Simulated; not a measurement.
# Cu6N2, PBE: a self-consistent calculation at fixed positions

Program: an electronic-structure code (development build), plane waves with its own PAW datasets. The cell is a slab in vacuum. It was generated, and needn't be a real material.

## Input

Lengths are in Å, energies in eV and positions fractional. Keys for the starting density, mixing and convergence are left out.

```yaml
crystal:
  lattice:
    - [3.729264, 0.0, 0.0]
    - [-0.131027, -3.802847, 0.0]
    - [0.0, 0.0, 19.730113]
  atoms:
    - { symbol: Cu, position: [0.018871, 0.512826, 0.142166] }
    - { symbol: Cu, position: [0.005318, 0.545305, 0.339005] }
    - { symbol: Cu, position: [0.494669, 0.007878, 0.140768] }
    - { symbol: Cu, position: [0.506103, 0.017885, 0.336041] }
    - { symbol: Cu, position: [0.999861, 0.999652, 0.047332] }
    - { symbol: Cu, position: [0.027862, 0.035929, 0.240234] }
    - { symbol: "N", position: [0.998034, 0.01125, 0.146217] }
    - { symbol: "N", position: [0.003619, 0.036505, 0.33696] }
kpoints:
  mp_grid: { grid: [5, 5, 1], shift: [0.5, 0.0, 0.0] }
magnetization:
  spin_polarized: false
scf:
  occupations: { method: fermi_dirac }
  lower_state_search: "off"
hamiltonian:
  pseudopotentials: { kind: paw }
  xc: pbe
basis:
  ecutwfc: 420
```

## Result

- Free energy: -40514.6118 eV per cell, -5064.3265 eV per atom (its zero depends on the PAW datasets)
- Energy extrapolated to zero smearing: -40514.5651 eV per cell
- Valence electrons: 124
- k-points at the start of the run: 13
- Spin: not polarised

Electrons near each atom are the smooth valence density's integral over a sphere (radii in Å: Cu 1.40, N 1.02). The spheres may overlap, only waves up to 11 Å⁻¹ are summed, and the values aren't ionic charges.

| Atom | Electrons |
|---|---|
| Cu 1 | 19.04 |
| Cu 2 | 18.96 |
| Cu 3 | 19.20 |
| Cu 4 | 19.11 |
| Cu 5 | 18.40 |
| Cu 6 | 19.07 |
| N 7 | 5.14 |
| N 8 | 5.04 |

Long-wave Fourier components of the smooth valence density, as its integral over the cell times exp(-iG·r), in electrons:

| h k l | d, Å | Re | Im |
|---|---|---|---|
| 0 0 1 | 19.730 | 23.7 | -94.0 |
| 0 0 2 | 9.865 | -30.8 | -16.2 |
| 0 0 3 | 6.577 | 12.1 | -17.5 |
| 0 0 4 | 4.933 | -34.5 | -26.9 |
| 0 0 5 | 3.946 | -16.8 | 36.8 |
| 0 1 0 | 3.803 | 39.6 | -1.51 |
| 0 1 1 | 3.734 | 14.6 | -27.9 |
| 0 1 -1 | 3.734 | 18.3 | 25.8 |
| 1 0 0 | 3.727 | 38.9 | -5.12 |
| 1 0 1 | 3.662 | 11.2 | -27.8 |
| 1 0 -1 | 3.662 | 20.3 | 24.6 |
| 0 1 2 | 3.548 | -7.16 | -8.05 |
| 0 1 -2 | 3.548 | -3.53 | 13.5 |
| 1 0 2 | 3.486 | -7.32 | -7.21 |

This state isn't known to be the ground state.
